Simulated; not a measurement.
# S4I4Cl4, r2SCAN: a self-consistent calculation at fixed positions

Program: an electronic-structure code (development build), plane waves with its own PAW datasets. The cell is a known structure type with other elements put in, at an estimated volume. It was generated, and needn't be a real material.

## Input

Lengths are in Å, energies in eV and positions fractional. Keys for the starting density, mixing and convergence are left out.

```yaml
crystal:
  lattice:
    - [8.386113, 0.0, 0.0]
    - [0.0, 9.970812, 0.0]
    - [0.0, 0.0, 4.035571]
  atoms:
    - { symbol: S, position: [0.8404, 0.0498, 0.25] }
    - { symbol: S, position: [0.1596, 0.9502, 0.75] }
    - { symbol: S, position: [0.3404, 0.4502, 0.25] }
    - { symbol: S, position: [0.6596, 0.5498, 0.75] }
    - { symbol: I, position: [0.1189, 0.1243, 0.25] }
    - { symbol: I, position: [0.8811, 0.8757, 0.75] }
    - { symbol: I, position: [0.6189, 0.3757, 0.25] }
    - { symbol: I, position: [0.3811, 0.6243, 0.75] }
    - { symbol: Cl, position: [0.508, 0.8276, 0.25] }
    - { symbol: Cl, position: [0.492, 0.1724, 0.75] }
    - { symbol: Cl, position: [0.008, 0.6724, 0.25] }
    - { symbol: Cl, position: [0.992, 0.3276, 0.75] }
kpoints:
  mp_grid: { grid: [2, 2, 5], shift: [0.0, 0.0, 0.5] }
magnetization:
  spin_polarized: false
scf:
  occupations: { method: fermi_dirac }
  lower_state_search: "off"
hamiltonian:
  pseudopotentials: { kind: paw }
  xc: r2scan
basis:
  ecutwfc: 500
```

## Result

- Free energy: -38062.4195 eV per cell, -3171.8683 eV per atom (its zero depends on the PAW datasets)
- Energy extrapolated to zero smearing: -38062.2242 eV per cell
- Valence electrons: 120
- k-points at the start of the run: 12
- Spin: not polarised

Electrons near each atom are the smooth valence density's integral over a sphere (radii in Å: S 1.32, I 1.40, Cl 1.28). The spheres may overlap, only waves up to 11 Å⁻¹ are summed, and the values aren't ionic charges.

| Atom | Electrons |
|---|---|
| S 1 | 5.15 |
| S 2 | 5.15 |
| S 3 | 5.15 |
| S 4 | 5.15 |
| I 5 | 14.92 |
| I 6 | 14.92 |
| I 7 | 14.92 |
| I 8 | 14.92 |
| Cl 9 | 6.10 |
| Cl 10 | 6.10 |
| Cl 11 | 6.10 |
| Cl 12 | 6.10 |

Long-wave Fourier components of the smooth valence density, as its integral over the cell times exp(-iG·r), in electrons:

| h k l | d, Å | Re | Im |
|---|---|---|---|
| 1 1 0 | 6.418 | 29.2 | 0.00 |
| 1 -1 0 | 6.418 | 29.2 | 0.00 |
| 0 2 0 | 4.985 | 2.20 | 0.00 |
| 1 2 0 | 4.285 | -27.3 | 0.00 |
| 1 -2 0 | 4.285 | 27.3 | 0.00 |
| 2 0 0 | 4.193 | 17.6 | 0.00 |
| 2 1 0 | 3.865 | -27.8 | 0.00 |
| 2 -1 0 | 3.865 | 27.8 | 0.00 |
| 0 1 1 | 3.741 | -21.0 | 0.00 |
| 0 1 -1 | 3.741 | 21.0 | 0.00 |
| 1 1 1 | 3.416 | -11.2 | 0.00 |
| 1 1 -1 | 3.416 | 11.2 | 0.00 |
| 1 -1 1 | 3.416 | -11.2 | 0.00 |
| 1 -1 -1 | 3.416 | 11.2 | 0.00 |

This state isn't known to be the ground state.
